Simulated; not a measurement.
# Sr2Bi2O6, r2SCAN with spin-orbit coupling: a self-consistent calculation at fixed positions

Program: an electronic-structure code (development build), plane waves with its own PAW datasets. The cell is a known structure type with other elements put in, at an estimated volume. It was generated, and needn't be a real material.

## Input

Lengths are in Å, energies in eV and positions fractional. Keys for the starting density, mixing and convergence are left out.

```yaml
crystal:
  lattice:
    - [0.0, 4.366451, 4.366451]
    - [4.366451, 0.0, 4.366451]
    - [4.366451, 4.366451, 0.0]
  atoms:
    - { symbol: Sr, position: [0.25, 0.25, 0.25] }
    - { symbol: Sr, position: [0.75, 0.75, 0.75] }
    - { symbol: Bi, position: [0.0, 0.0, 0.0] }
    - { symbol: Bi, position: [0.5, 0.5, 0.5] }
    - { symbol: O, position: [0.7393, 0.2607, 0.2607] }
    - { symbol: O, position: [0.2607, 0.7393, 0.2607] }
    - { symbol: O, position: [0.2607, 0.7393, 0.7393] }
    - { symbol: O, position: [0.7393, 0.2607, 0.7393] }
    - { symbol: O, position: [0.2607, 0.2607, 0.7393] }
    - { symbol: O, position: [0.7393, 0.7393, 0.2607] }
kpoints:
  mp_grid: { grid: [4, 4, 4], shift: [0.0, 0.0, 0.0] }
magnetization:
  noncollinear: true
  spin_orbit: true
scf:
  occupations: { method: fermi_dirac, width: 0.1098 }
hamiltonian:
  pseudopotentials: { kind: paw_fr }
  xc: r2scan
basis:
  ecutwfc: 500
```

## Result

- Free energy: -35269.5238 eV per cell, -3526.9524 eV per atom (its zero depends on the PAW datasets)
- Energy extrapolated to zero smearing: -35269.5130 eV per cell
- Valence electrons: 86
- k-points at the start of the run: 8
- Spin: spinor wavefunctions, with every site's spin moment under 0.01 μB

Electrons near each atom are the smooth valence density's integral over a sphere (radii in Å: Sr 1.40, Bi 1.40, O 0.95). The spheres may overlap, only waves up to 11 Å⁻¹ are summed, and the values aren't ionic charges.

| Atom | Electrons |
|---|---|
| Sr 1 | 7.87 |
| Sr 2 | 7.87 |
| Bi 3 | 12.76 |
| Bi 4 | 13.22 |
| O 5 | 5.67 |
| O 6 | 5.67 |
| O 7 | 5.67 |
| O 8 | 5.67 |
| O 9 | 5.67 |
| O 10 | 5.67 |

Long-wave Fourier components of the smooth valence density, as its integral over the cell times exp(-iG·r), in electrons:

| h k l | d, Å | Re | Im |
|---|---|---|---|
| 0 0 1 | 5.042 | -2.20 | 0.00 |
| 0 1 0 | 5.042 | -2.20 | 0.00 |
| 1 0 0 | 5.042 | -2.20 | 0.00 |
| 1 1 1 | 5.042 | -2.20 | 0.00 |
| 0 1 1 | 4.367 | 19.0 | 0.00 |
| 1 0 1 | 4.367 | 19.0 | 0.00 |
| 1 1 0 | 4.367 | 19.0 | 0.00 |
| 0 1 -1 | 3.087 | 16.4 | 0.00 |
| 1 0 -1 | 3.087 | 16.4 | 0.00 |
| 1 1 2 | 3.087 | 16.4 | 0.00 |
| 1 2 1 | 3.087 | 16.4 | 0.00 |
| 1 -1 0 | 3.087 | 16.4 | 0.00 |
| 2 1 1 | 3.087 | 16.4 | 0.00 |
| 0 1 2 | 2.633 | 0.60 | 0.00 |

This state isn't known to be the ground state.
